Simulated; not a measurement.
# SrRuO2, a composed functional: a self-consistent calculation at fixed positions

Program: an electronic-structure code (development build), plane waves with its own PAW datasets. The cell is a known structure type with other elements put in, at an estimated volume. It was generated, and needn't be a real material.

## Input

Lengths are in Å, energies in eV and positions fractional. Keys for the starting density, mixing and convergence are left out.

```yaml
crystal:
  lattice:
    - [1.642997, 2.845752, 0.0]
    - [-1.642997, 2.845752, 0.0]
    - [0.0, -1.897168, 5.466514]
  atoms:
    - { symbol: Sr, position: [0.5, 0.5, 0.5] }
    - { symbol: Ru, position: [0.0, 0.0, 0.0] }
    - { symbol: O, position: [0.2592, 0.2592, 0.7776] }
    - { symbol: O, position: [0.7408, 0.7408, 0.2224] }
kpoints:
  mp_grid: { grid: [6, 6, 4], shift: [0.0, 0.0, 0.0] }
magnetization:
  spin_polarized: false
scf:
  occupations: { method: tetrahedron }
  lower_state_search: "off"
hamiltonian:
  pseudopotentials: { kind: paw }
  xc: { exchange: rpw86, correlation: lyp }
basis:
  ecutwfc: 420
```

## Result

- Free energy: -10648.4149 eV per cell, -2662.1037 eV per atom (its zero depends on the PAW datasets)
- Valence electrons: 38
- k-points at the start of the run: 47
- Spin: not polarised

Electrons near each atom are the smooth valence density's integral over a sphere (radii in Å: Sr 1.40, Ru 1.40, O 0.95). The spheres may overlap, only waves up to 11 Å⁻¹ are summed, and the values aren't ionic charges.

| Atom | Electrons |
|---|---|
| Sr 1 | 8.34 |
| Ru 2 | 14.96 |
| O 3 | 5.70 |
| O 4 | 5.70 |

Long-wave Fourier components of the smooth valence density, as its integral over the cell times exp(-iG·r), in electrons:

| h k l | d, Å | Re | Im |
|---|---|---|---|
| 0 0 1 | 5.466 | 7.87 | 0.00 |
| 0 1 0 | 2.804 | 4.29 | 0.00 |
| 1 0 0 | 2.804 | 4.29 | 0.00 |
| 1 1 -1 | 2.804 | 4.29 | 0.00 |
| 0 0 2 | 2.733 | 4.93 | 0.00 |
| 0 1 -1 | 2.688 | 4.48 | 0.00 |
| 1 0 -1 | 2.688 | 4.48 | 0.00 |
| 1 1 0 | 2.688 | 4.48 | 0.00 |
| 0 1 1 | 2.338 | 17.8 | 0.00 |
| 1 0 1 | 2.338 | 17.8 | 0.00 |
| 1 1 -2 | 2.338 | 17.8 | 0.00 |
| 0 1 -2 | 2.150 | 2.03 | 0.00 |
| 1 0 -2 | 2.150 | 2.03 | 0.00 |
| 1 1 1 | 2.150 | 2.03 | 0.00 |

This state isn't known to be the ground state.
